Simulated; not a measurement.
# Ce8Ag8Ge8, PBE: a self-consistent calculation at fixed positions

Program: an electronic-structure code (development build), plane waves with its own PAW datasets. The cell is strained, with displaced atoms. It was generated, and needn't be a real material.

## Input

Lengths are in Å, energies in eV and positions fractional. Keys for the starting density, mixing and convergence are left out.

```yaml
crystal:
  lattice:
    - [2.281048, 3.927131, -7.692196]
    - [-4.546813, 7.830964, -0.007388]
    - [2.264469, 3.903085, 7.675038]
  atoms:
    - { symbol: Ce, position: [0.37275, 0.99807, 0.614958] }
    - { symbol: Ce, position: [0.371371, 0.5012, 0.625615] }
    - { symbol: Ce, position: [0.877836, 0.999477, 0.129135] }
    - { symbol: Ce, position: [0.866904, 0.501192, 0.11817] }
    - { symbol: Ce, position: [0.121729, 0.007456, 0.868568] }
    - { symbol: Ce, position: [0.125558, 0.499535, 0.876224] }
    - { symbol: Ce, position: [0.634661, 0.991795, 0.390939] }
    - { symbol: Ce, position: [0.621148, 0.503442, 0.379496] }
    - { symbol: Ag, position: [0.152613, 0.175531, 0.156942] }
    - { symbol: Ag, position: [0.175071, 0.675259, 0.178174] }
    - { symbol: Ag, position: [0.672677, 0.162813, 0.672028] }
    - { symbol: Ag, position: [0.673843, 0.673884, 0.671769] }
    - { symbol: Ag, position: [0.073421, 0.339028, 0.584062] }
    - { symbol: Ag, position: [0.08505, 0.822794, 0.595166] }
    - { symbol: Ag, position: [0.579387, 0.321108, 0.085281] }
    - { symbol: Ag, position: [0.5894, 0.833207, 0.086954] }
    - { symbol: Ge, position: [0.432112, 0.173937, 0.888615] }
    - { symbol: Ge, position: [0.45065, 0.665131, 0.903014] }
    - { symbol: Ge, position: [0.939283, 0.167079, 0.379576] }
    - { symbol: Ge, position: [0.94087, 0.666169, 0.392034] }
    - { symbol: Ge, position: [0.361358, 0.338555, 0.311176] }
    - { symbol: Ge, position: [0.344006, 0.840413, 0.305641] }
    - { symbol: Ge, position: [0.863579, 0.322994, 0.808131] }
    - { symbol: Ge, position: [0.853862, 0.849026, 0.805873] }
kpoints:
  mp_grid: { grid: [3, 3, 3], shift: [0.5, 0.0, 0.0] }
magnetization:
  spin_polarized: false
scf:
  occupations: { method: fermi_dirac }
  lower_state_search: "off"
hamiltonian:
  pseudopotentials: { kind: paw }
  xc: pbe
basis:
  ecutwfc: 420
```

## Result

- Free energy: -147700.9036 eV per cell, -6154.2043 eV per atom (its zero depends on the PAW datasets)
- Energy extrapolated to zero smearing: -147699.7665 eV per cell
- Valence electrons: 360
- k-points at the start of the run: 14
- Spin: not polarised

Electrons near each atom are the smooth valence density's integral over a sphere (radii in Å: Ce 1.40, Ag 1.40, Ge 1.40). The spheres may overlap, only waves up to 11 Å⁻¹ are summed, and the values aren't ionic charges.

| Atom | Electrons |
|---|---|
| Ce 1 | 9.30 |
| Ce 2 | 9.30 |
| Ce 3 | 9.31 |
| Ce 4 | 9.32 |
| Ce 5 | 9.32 |
| Ce 6 | 9.31 |
| Ce 7 | 9.32 |
| Ce 8 | 9.30 |
| Ag 9 | 18.21 |
| Ag 10 | 18.21 |
| Ag 11 | 18.26 |
| Ag 12 | 18.15 |
| Ag 13 | 18.19 |
| Ag 14 | 18.18 |
| Ag 15 | 18.22 |
| Ag 16 | 18.20 |
| Ge 17 | 13.01 |
| Ge 18 | 13.01 |
| Ge 19 | 13.01 |
| Ge 20 | 13.05 |
| Ge 21 | 12.98 |
| Ge 22 | 13.06 |
| Ge 23 | 13.07 |
| Ge 24 | 13.08 |

Long-wave Fourier components of the smooth valence density, as its integral over the cell times exp(-iG·r), in electrons:

| h k l | d, Å | Re | Im |
|---|---|---|---|
| 0 1 0 | 7.864 | 1.92 | -0.17 |
| 1 0 -1 | 7.684 | 1.09 | -1.56 |
| 1 0 0 | 7.009 | 3.46 | 2.02 |
| 0 0 1 | 6.990 | 0.65 | 0.83 |
| 1 1 0 | 6.986 | 1.73 | 1.69 |
| 0 1 1 | 6.968 | 2.65 | -2.57 |
| 1 -1 -1 | 5.497 | 6.04 | 1.01 |
| 1 1 -1 | 5.495 | 2.78 | 0.73 |
| 1 1 1 | 4.527 | -0.39 | -6.57 |
| 1 -1 0 | 4.362 | 0.53 | 5.02 |
| 0 1 -1 | 4.357 | 0.73 | -5.05 |
| 1 2 0 | 4.345 | 1.31 | 0.12 |
| 0 2 1 | 4.341 | -4.19 | 0.01 |
| 2 0 -1 | 4.299 | 1.71 | -1.32 |

This state isn't known to be the ground state.
